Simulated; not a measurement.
# O2Li, PBE: a self-consistent calculation at fixed positions

Program: an electronic-structure code (development build), plane waves with its own PAW datasets. The cell is a crystal's, with a point defect. It was generated, and needn't be a real material.

## Input

Lengths are in Å, energies in eV and positions fractional. Keys for the starting density, mixing and convergence are left out.

```yaml
crystal:
  lattice:
    - [2.83187, 0.025463, 0.035179]
    - [-1.393883, 2.537017, -0.008714]
    - [0.043631, -1.682835, 4.692605]
  atoms:
    - { symbol: O, position: [0.248323, 0.467776, 0.720277] }
    - { symbol: O, position: [0.75828, 0.513103, 0.266094] }
    - { symbol: Li, position: [0.001383, 0.997868, 0.004722] }
kpoints:
  mp_grid: { grid: [7, 7, 4], shift: [0.5, 0.0, 0.0] }
magnetization:
  spin_polarized: false
scf:
  occupations: { method: gaussian, width: 0.131 }
  lower_state_search: "off"
hamiltonian:
  pseudopotentials: { kind: paw }
  xc: pbe
basis:
  ecutwfc: 420
```

## Result

- Free energy: -1332.7419 eV per cell, -444.2473 eV per atom (its zero depends on the PAW datasets)
- Energy extrapolated to zero smearing: -1332.7129 eV per cell
- Valence electrons: 15
- k-points at the start of the run: 99
- Spin: not polarised

Electrons near each atom are the smooth valence density's integral over a sphere (radii in Å: O 0.95, Li 1.40). The spheres may overlap, only waves up to 11 Å⁻¹ are summed, and the values aren't ionic charges.

| Atom | Electrons |
|---|---|
| O 1 | 5.17 |
| O 2 | 5.20 |
| Li 3 | 3.30 |

Long-wave Fourier components of the smooth valence density, as its integral over the cell times exp(-iG·r), in electrons:

| h k l | d, Å | Re | Im |
|---|---|---|---|
| 0 0 1 | 4.697 | 0.74 | -0.15 |
| 0 1 -1 | 2.506 | 1.68 | 0.06 |
| 1 0 0 | 2.466 | 1.90 | -0.01 |
| 1 -1 0 | 2.413 | 2.43 | -0.10 |
| 0 1 0 | 2.402 | -5.35 | -0.40 |
| 0 0 2 | 2.349 | -5.01 | -0.67 |
| 1 -1 1 | 2.333 | -5.26 | 0.18 |
| 1 0 -1 | 2.332 | -5.21 | 0.47 |
| 1 0 1 | 2.060 | 7.40 | 0.07 |
| 0 1 -2 | 2.059 | 7.41 | -0.04 |
| 1 -1 -1 | 1.998 | 7.01 | -0.67 |
| 0 1 1 | 1.897 | 2.88 | 0.13 |
| 1 -1 2 | 1.869 | 2.30 | -0.10 |
| 1 0 -2 | 1.845 | 2.66 | -0.07 |

This state isn't known to be the ground state.
